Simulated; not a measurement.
# Cd4P6Cl2, a composed functional: a self-consistent calculation at fixed positions

Program: an electronic-structure code (development build), plane waves with its own PAW datasets. The cell is a known structure type with other elements put in, at an estimated volume. It was generated, and needn't be a real material.

## Input

Lengths are in Å, energies in eV and positions fractional. Keys for the starting density, mixing and convergence are left out.

```yaml
crystal:
  lattice:
    - [3.987815, 4.48697, 0.0]
    - [3.987815, -4.48697, 0.0]
    - [1.330193, 0.0, -7.319558]
  atoms:
    - { symbol: Cd, position: [0.147, 0.853, 0.0] }
    - { symbol: Cd, position: [0.853, 0.147, 0.5] }
    - { symbol: Cd, position: [0.651, 0.357, 0.92] }
    - { symbol: Cd, position: [0.357, 0.651, 0.42] }
    - { symbol: P, position: [0.168, 0.092, 0.685] }
    - { symbol: P, position: [0.092, 0.168, 0.185] }
    - { symbol: P, position: [0.042, 0.458, 0.995] }
    - { symbol: P, position: [0.458, 0.042, 0.495] }
    - { symbol: P, position: [0.418, 0.338, 0.21] }
    - { symbol: P, position: [0.338, 0.418, 0.71] }
    - { symbol: Cl, position: [0.623, 0.875, 0.93] }
    - { symbol: Cl, position: [0.875, 0.623, 0.43] }
kpoints:
  mp_grid: { grid: [3, 3, 3], shift: [0.0, 0.0, 0.5] }
magnetization:
  spin_polarized: false
scf:
  occupations: { method: cold, width: 0.099 }
  lower_state_search: "off"
hamiltonian:
  pseudopotentials: { kind: paw }
  xc: { exchange: r2scan, correlation: pbe }
basis:
  ecutwfc: 500
```

## Result

- Free energy: -39797.9674 eV per cell, -3316.4973 eV per atom (its zero depends on the PAW datasets)
- Energy extrapolated to zero smearing: -39797.9674 eV per cell
- Valence electrons: 124
- k-points at the start of the run: 10
- Spin: not polarised

Electrons near each atom are the smooth valence density's integral over a sphere (radii in Å: Cd 1.40, P 1.39, Cl 1.28). The spheres may overlap, only waves up to 11 Å⁻¹ are summed, and the values aren't ionic charges.

| Atom | Electrons |
|---|---|
| Cd 1 | 18.82 |
| Cd 2 | 18.82 |
| Cd 3 | 18.80 |
| Cd 4 | 18.80 |
| P 5 | 4.89 |
| P 6 | 4.89 |
| P 7 | 4.67 |
| P 8 | 4.67 |
| P 9 | 4.66 |
| P 10 | 4.66 |
| Cl 11 | 6.21 |
| Cl 12 | 6.21 |

Long-wave Fourier components of the smooth valence density, as the integral over the cell of the density times exp(-iG·r), in electrons:

| h k l | d, Å | Re | Im |
|---|---|---|---|
| 0 1 0 | 5.907 | -0.33 | -3.64 |
| 1 0 0 | 5.907 | -0.33 | -3.64 |
| 0 1 1 | 4.933 | 10.5 | 5.37 |
| 1 0 1 | 4.933 | -10.5 | -5.37 |
| 1 -1 0 | 4.487 | -12.3 | 0.00 |
| 0 1 -1 | 4.321 | -10.4 | 0.02 |
| 1 0 -1 | 4.321 | 10.4 | -0.02 |
| 1 1 0 | 3.924 | 47.0 | -1.65 |
| 1 -1 1 | 3.825 | 10.0 | -44.2 |
| 1 -1 -1 | 3.825 | -10.0 | -44.2 |
| 0 0 2 | 3.660 | 49.2 | 26.6 |
| 0 1 2 | 3.317 | 0.48 | -7.90 |
| 1 0 2 | 3.317 | 0.48 | -7.90 |
| 0 2 0 | 2.954 | -11.5 | 0.28 |

This state isn't known to be the ground state.
